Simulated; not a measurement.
# Ce2Sn6, PBE +U: a self-consistent calculation at fixed positions

Program: an electronic-structure code (development build), plane waves with its own PAW datasets. The cell matches entry 5910151 of the Crystallography Open Database, at 1.007 times its volume per atom.

## Input

Lengths are in Å, energies in eV and positions fractional. Keys for the starting density, mixing and convergence are left out.

```yaml
crystal:
  lattice:
    - [4.7214644, 4.7214644, 0.0]
    - [4.7214644, -4.7214644, 0.0]
    - [0.0, 0.0, 4.7214644]
  atoms:
    - { symbol: Ce, position: [0.0, 0.0, 0.0], spin: 1.0 }
    - { symbol: Ce, position: [0.5, 0.5, 0.0], spin: -1.0 }
    - { symbol: Sn, position: [0.25, 0.75, 0.5] }
    - { symbol: Sn, position: [0.75, 0.25, 0.5] }
    - { symbol: Sn, position: [0.25, 0.25, 0.5] }
    - { symbol: Sn, position: [0.75, 0.75, 0.5] }
    - { symbol: Sn, position: [0.0, 0.5, 0.0] }
    - { symbol: Sn, position: [0.5, 0.0, 0.0] }
kpoints:
  mp_grid: { grid: [3, 3, 4], shift: [0.5, 0.5, 0.0] }
magnetization:
  spin_polarized: true
scf:
  occupations: { method: fermi_dirac }
hamiltonian:
  pseudopotentials: { kind: paw }
  xc: pbe
  hubbard: { projectors: atomic, sites: [{ species: Ce, l: f, u_eff: 7.04 }] }
basis:
  ecutwfc: 420
```

## Result

- Free energy: -49298.4031 eV per cell, -6162.3004 eV per atom (its zero depends on the PAW datasets)
- Energy extrapolated to zero smearing: -49298.3320 eV per cell
- Valence electrons: 108
- k-points at the start of the run: 9
- Spin: collinear
- Total spin moment of the cell: about 0.0 μB

Electrons near each atom are the smooth valence density's integral over a sphere (radii in Å: Ce 1.40, Sn 1.40). The spheres may overlap, only waves up to 11 Å⁻¹ are summed, and the values aren't ionic charges. The spin moments are the program's own, from other spheres that don't overlap.

| Atom | Electrons | Spin moment, μB |
|---|---|---|
| Ce 1 | 9.36 | 1.01 |
| Ce 2 | 9.36 | -1.01 |
| Sn 3 | 12.24 | 0.00 |
| Sn 4 | 12.24 | 0.00 |
| Sn 5 | 12.24 | 0.00 |
| Sn 6 | 12.24 | 0.00 |
| Sn 7 | 12.25 | 0.00 |
| Sn 8 | 12.25 | 0.00 |

Long-wave Fourier components of the smooth valence density, as its integral over the cell times exp(-iG·r), in electrons:

| h k l | d, Å | Re | Im |
|---|---|---|---|
| 0 0 1 | 4.721 | -6.15 | 0.00 |
| 1 1 0 | 4.721 | -6.21 | 0.00 |
| 1 -1 0 | 4.721 | -6.21 | 0.00 |
| 0 2 0 | 3.339 | -7.09 | 0.00 |
| 1 1 1 | 3.339 | -7.12 | 0.00 |
| 1 1 -1 | 3.339 | -7.12 | 0.00 |
| 1 -1 1 | 3.339 | -7.12 | 0.00 |
| 1 -1 -1 | 3.339 | -7.12 | 0.00 |
| 2 0 0 | 3.339 | -7.09 | 0.00 |
| 0 2 1 | 2.726 | 52.2 | 0.00 |
| 0 2 -1 | 2.726 | 52.2 | 0.00 |
| 2 0 1 | 2.726 | 52.2 | 0.00 |
| 2 0 -1 | 2.726 | 52.2 | 0.00 |
| 0 0 2 | 2.361 | 43.6 | 0.00 |

This state isn't known to be the ground state. An open f shell has many self-consistent states, and a run often ends in a higher one.
